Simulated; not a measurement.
# Ca2W2O8, PBE: a self-consistent calculation at fixed positions

Program: an electronic-structure code (development build), plane waves with its own PAW datasets. The cell matches entry 7219229 of the Crystallography Open Database, at 0.986 times its volume per atom.

## Input

Lengths are in Å, energies in eV and positions fractional. Keys for the starting density, mixing and convergence are left out.

```yaml
crystal:
  lattice:
    - [0.0, 5.219547, 0.0]
    - [5.219547, 0.0, 0.0]
    - [2.609774, 2.609774, -5.663251]
  atoms:
    - { symbol: Ca, position: [0.875, 0.625, 0.75] }
    - { symbol: Ca, position: [0.125, 0.375, 0.25] }
    - { symbol: W, position: [0.375, 0.125, 0.75] }
    - { symbol: W, position: [0.625, 0.875, 0.25] }
    - { symbol: O, position: [0.21999, 0.36066, 0.58272] }
    - { symbol: O, position: [0.86066, 0.19729, 0.08272] }
    - { symbol: O, position: [0.69729, 0.05662, 0.58272] }
    - { symbol: O, position: [0.55662, 0.71999, 0.08272] }
    - { symbol: O, position: [0.78001, 0.63934, 0.41728] }
    - { symbol: O, position: [0.13934, 0.80271, 0.91728] }
    - { symbol: O, position: [0.30271, 0.94338, 0.41728] }
    - { symbol: O, position: [0.44338, 0.28001, 0.91728] }
kpoints:
  mp_grid: { grid: [4, 4, 3], shift: [0.0, 0.0, 0.5] }
magnetization:
  spin_polarized: false
scf:
  occupations: { method: fermi_dirac }
  lower_state_search: "off"
hamiltonian:
  pseudopotentials: { kind: paw }
  xc: pbe
basis:
  ecutwfc: 420
```

## Result

- Free energy: -28954.5773 eV per cell, -2412.8814 eV per atom (its zero depends on the PAW datasets)
- Energy extrapolated to zero smearing: -28954.5773 eV per cell
- Valence electrons: 96
- k-points at the start of the run: 26
- Spin: not polarised

Electrons near each atom are the smooth valence density's integral over a sphere (radii in Å: Ca 1.40, W 1.40, O 0.95). The spheres may overlap, only waves up to 11 Å⁻¹ are summed, and the values aren't ionic charges.

| Atom | Electrons |
|---|---|
| Ca 1 | 8.46 |
| Ca 2 | 8.46 |
| W 3 | 14.39 |
| W 4 | 14.39 |
| O 5 | 5.83 |
| O 6 | 5.83 |
| O 7 | 5.83 |
| O 8 | 5.83 |
| O 9 | 5.83 |
| O 10 | 5.83 |
| O 11 | 5.83 |
| O 12 | 5.83 |

Long-wave Fourier components of the smooth valence density, as its integral over the cell times exp(-iG·r), in electrons:

| h k l | d, Å | Re | Im |
|---|---|---|---|
| 0 1 0 | 4.740 | 8.55 | 0.00 |
| 0 1 1 | 4.740 | 8.55 | 0.00 |
| 1 0 0 | 4.740 | -8.55 | 0.00 |
| 1 0 1 | 4.740 | 8.55 | 0.00 |
| 1 1 2 | 3.092 | 27.0 | 0.00 |
| 1 -1 1 | 3.092 | 27.0 | 0.00 |
| 1 -1 -1 | 3.092 | -27.0 | 0.00 |
| 1 1 0 | 3.092 | -27.0 | 0.00 |
| 0 1 2 | 3.059 | -8.77 | 0.00 |
| 0 1 -1 | 3.059 | -8.77 | 0.00 |
| 1 0 2 | 3.059 | 8.77 | 0.00 |
| 1 0 -1 | 3.059 | -8.77 | 0.00 |
| 0 0 2 | 2.832 | -6.64 | 0.00 |
| 0 2 1 | 2.610 | 0.57 | 0.00 |

This state isn't known to be the ground state.
